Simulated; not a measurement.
# Zn2W2O8, r2SCAN: a self-consistent calculation at fixed positions

Program: an electronic-structure code (development build), plane waves with its own PAW datasets. The cell is strained, with displaced atoms. It was generated, and needn't be a real material.

## Input

Lengths are in Å, energies in eV and positions fractional. Keys for the starting density, mixing and convergence are left out.

```yaml
crystal:
  lattice:
    - [4.710146, -0.008907, -0.006952]
    - [-0.010859, 5.781075, -0.007698]
    - [-0.061874, -0.006527, 4.992403]
  atoms:
    - { symbol: Zn, position: [0.502563, 0.683806, 0.247746] }
    - { symbol: Zn, position: [0.510411, 0.320754, 0.744145] }
    - { symbol: W, position: [0.020042, 0.179002, 0.249089] }
    - { symbol: W, position: [0.008961, 0.826463, 0.738064] }
    - { symbol: O, position: [0.247178, 0.376296, 0.399848] }
    - { symbol: O, position: [0.743177, 0.379445, 0.103424] }
    - { symbol: O, position: [0.743651, 0.618376, 0.584352] }
    - { symbol: O, position: [0.250315, 0.626558, 0.899831] }
    - { symbol: O, position: [0.205461, 0.904273, 0.4275] }
    - { symbol: O, position: [0.777158, 0.888555, 0.057403] }
    - { symbol: O, position: [0.780233, 0.111209, 0.573617] }
    - { symbol: O, position: [0.23304, 0.109131, 0.950988] }
kpoints:
  mp_grid: { grid: [4, 3, 4], shift: [0.5, 0.5, 0.0] }
magnetization:
  spin_polarized: false
scf:
  occupations: { method: gaussian, width: 0.0264 }
  lower_state_search: "off"
hamiltonian:
  pseudopotentials: { kind: paw }
  xc: r2scan
basis:
  ecutwfc: 500
```

## Result

- Free energy: -31998.7140 eV per cell, -2666.5595 eV per atom (its zero depends on the PAW datasets)
- Energy extrapolated to zero smearing: -31998.7140 eV per cell
- Valence electrons: 100
- k-points at the start of the run: 24
- Spin: not polarised

Electrons near each atom are the smooth valence density's integral over a sphere (radii in Å: Zn 1.40, W 1.40, O 0.95). The spheres may overlap, only waves up to 11 Å⁻¹ are summed, and the values aren't ionic charges.

| Atom | Electrons |
|---|---|
| Zn 1 | 11.37 |
| Zn 2 | 11.39 |
| W 3 | 13.56 |
| W 4 | 13.24 |
| O 5 | 5.86 |
| O 6 | 5.73 |
| O 7 | 5.73 |
| O 8 | 5.77 |
| O 9 | 5.87 |
| O 10 | 5.76 |
| O 11 | 5.78 |
| O 12 | 5.83 |

Long-wave Fourier components of the smooth valence density, as its integral over the cell times exp(-iG·r), in electrons:

| h k l | d, Å | Re | Im |
|---|---|---|---|
| 0 1 0 | 5.781 | 2.60 | -0.42 |
| 0 0 1 | 4.992 | -0.73 | -0.82 |
| 1 0 0 | 4.710 | 3.79 | -0.76 |
| 0 1 -1 | 3.783 | 2.26 | 0.11 |
| 0 1 1 | 3.773 | -1.68 | 0.34 |
| 1 -1 0 | 3.658 | 18.7 | -1.62 |
| 1 1 0 | 3.645 | 17.7 | -1.39 |
| 1 0 -1 | 3.450 | 0.35 | -0.21 |
| 1 0 1 | 3.402 | -2.72 | -0.82 |
| 1 -1 -1 | 2.964 | -26.3 | 3.11 |
| 1 1 -1 | 2.961 | 26.9 | -2.97 |
| 1 -1 1 | 2.938 | 24.3 | -1.39 |
| 1 1 1 | 2.926 | -28.2 | 2.31 |
| 0 2 0 | 2.890 | -14.5 | 0.39 |

This state isn't known to be the ground state.
